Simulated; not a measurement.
# Au4Lu, PBE: a self-consistent calculation at fixed positions

Program: an electronic-structure code (development build), plane waves with its own PAW datasets. The cell is a known structure type with other elements put in, at an estimated volume. It was generated, and needn't be a real material.

## Input

Lengths are in Å, energies in eV and positions fractional. Keys for the starting density, mixing and convergence are left out.

```yaml
crystal:
  lattice:
    - [0.0, 0.0, 4.066175]
    - [3.261076, -3.261076, 2.033087]
    - [3.261076, 3.261076, -2.033087]
  atoms:
    - { symbol: Au, position: [0.4, 0.8, 0.6] }
    - { symbol: Au, position: [0.2, 0.4, 0.8] }
    - { symbol: Au, position: [0.6, 0.2, 0.4] }
    - { symbol: Au, position: [0.8, 0.6, 0.2] }
    - { symbol: Lu, position: [0.0, 0.0, 0.0] }
kpoints:
  mp_grid: { grid: [5, 4, 4], shift: [0.5, 0.0, 0.0] }
magnetization:
  spin_polarized: false
scf:
  occupations: { method: methfessel_paxton, width: 0.1972 }
  lower_state_search: "off"
hamiltonian:
  pseudopotentials: { kind: paw }
  xc: pbe
basis:
  ecutwfc: 420
```

## Result

- Free energy: -67332.2385 eV per cell, -13466.4477 eV per atom (its zero depends on the PAW datasets)
- Energy extrapolated to zero smearing: -67332.2378 eV per cell
- Valence electrons: 101
- k-points at the start of the run: 42
- Spin: not polarised

Electrons near each atom are the smooth valence density's integral over a sphere (radii in Å: Au 1.40, Lu 1.40). The spheres may overlap, only waves up to 11 Å⁻¹ are summed, and the values aren't ionic charges.

| Atom | Electrons |
|---|---|
| Au 1 | 17.98 |
| Au 2 | 17.98 |
| Au 3 | 17.98 |
| Au 4 | 17.98 |
| Lu 5 | 23.10 |

Long-wave Fourier components of the smooth valence density, as its integral over the cell times exp(-iG·r), in electrons:

| h k l | d, Å | Re | Im |
|---|---|---|---|
| 0 1 0 | 4.612 | 5.56 | 0.00 |
| 0 0 1 | 4.612 | 5.56 | 0.00 |
| 1 0 0 | 3.450 | 5.43 | 0.00 |
| 1 1 0 | 3.450 | 5.43 | 0.00 |
| 1 0 -1 | 3.450 | 5.43 | 0.00 |
| 1 1 -1 | 3.450 | 5.43 | 0.00 |
| 0 1 1 | 3.261 | 5.42 | 0.00 |
| 0 1 -1 | 3.261 | 5.42 | 0.00 |
| 1 2 0 | 2.370 | 50.8 | 0.00 |
| 1 0 1 | 2.370 | 50.8 | 0.00 |
| 1 1 1 | 2.370 | 5.56 | 0.00 |
| 1 2 -1 | 2.370 | 5.56 | 0.00 |
| 1 -1 0 | 2.370 | 5.56 | 0.00 |
| 1 -1 -1 | 2.370 | 50.8 | 0.00 |

This state isn't known to be the ground state.
